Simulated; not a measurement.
# PGe, PBE: a self-consistent calculation at fixed positions

Program: an electronic-structure code (development build), plane waves with its own PAW datasets. The cell is a known structure type with other elements put in, then strained and with its atoms displaced. It was generated, and needn't be a real material.

## Input

Lengths are in Å, energies in eV and positions fractional. Keys for the starting density, mixing and convergence are left out.

```yaml
crystal:
  lattice:
    - [-0.017894, 2.78735, 2.808634]
    - [2.784677, 0.027748, 2.762992]
    - [2.813457, 2.770488, -0.001032]
  atoms:
    - { symbol: P, position: [0.267718, 0.233853, 0.24047] }
    - { symbol: Ge, position: [0.013839, 0.00781, 0.981424] }
kpoints:
  mp_grid: { grid: [6, 6, 6], shift: [0.5, 0.0, 0.0] }
magnetization:
  spin_polarized: false
scf:
  occupations: { method: fermi_dirac, width: 0.0371 }
  lower_state_search: "off"
hamiltonian:
  pseudopotentials: { kind: paw }
  xc: pbe
basis:
  ecutwfc: 420
```

## Result

- Free energy: -5050.1174 eV per cell, -2525.0587 eV per atom (its zero depends on the PAW datasets)
- Energy extrapolated to zero smearing: -5050.1129 eV per cell
- Valence electrons: 19
- k-points at the start of the run: 108
- Spin: not polarised

Electrons near each atom are the smooth valence density's integral over a sphere (radii in Å: P 1.39, Ge 1.40). The spheres may overlap, only waves up to 11 Å⁻¹ are summed, and the values aren't ionic charges.

| Atom | Electrons |
|---|---|
| P 1 | 4.57 |
| Ge 2 | 12.98 |

Long-wave Fourier components of the smooth valence density, as its integral over the cell times exp(-iG·r), in electrons:

| h k l | d, Å | Re | Im |
|---|---|---|---|
| 1 0 0 | 3.248 | 9.78 | -2.94 |
| 0 0 1 | 3.222 | 10.0 | -0.87 |
| 1 1 1 | 3.221 | 9.89 | 1.85 |
| 0 1 0 | 3.178 | 10.1 | -2.48 |
| 0 1 1 | 2.808 | 7.77 | 0.38 |
| 1 1 0 | 2.786 | 7.68 | -1.24 |
| 1 0 1 | 2.765 | 7.75 | 0.35 |
| 1 0 -1 | 1.994 | 7.46 | -1.53 |
| 2 1 1 | 1.978 | 7.49 | -0.78 |
| 1 1 2 | 1.974 | 7.47 | 0.73 |
| 1 -1 0 | 1.966 | 7.45 | -0.33 |
| 1 2 1 | 1.961 | 7.44 | -0.45 |
| 0 1 -1 | 1.947 | 7.28 | -1.17 |
| 1 -1 -1 | 1.698 | 6.21 | -1.04 |

This state isn't known to be the ground state.
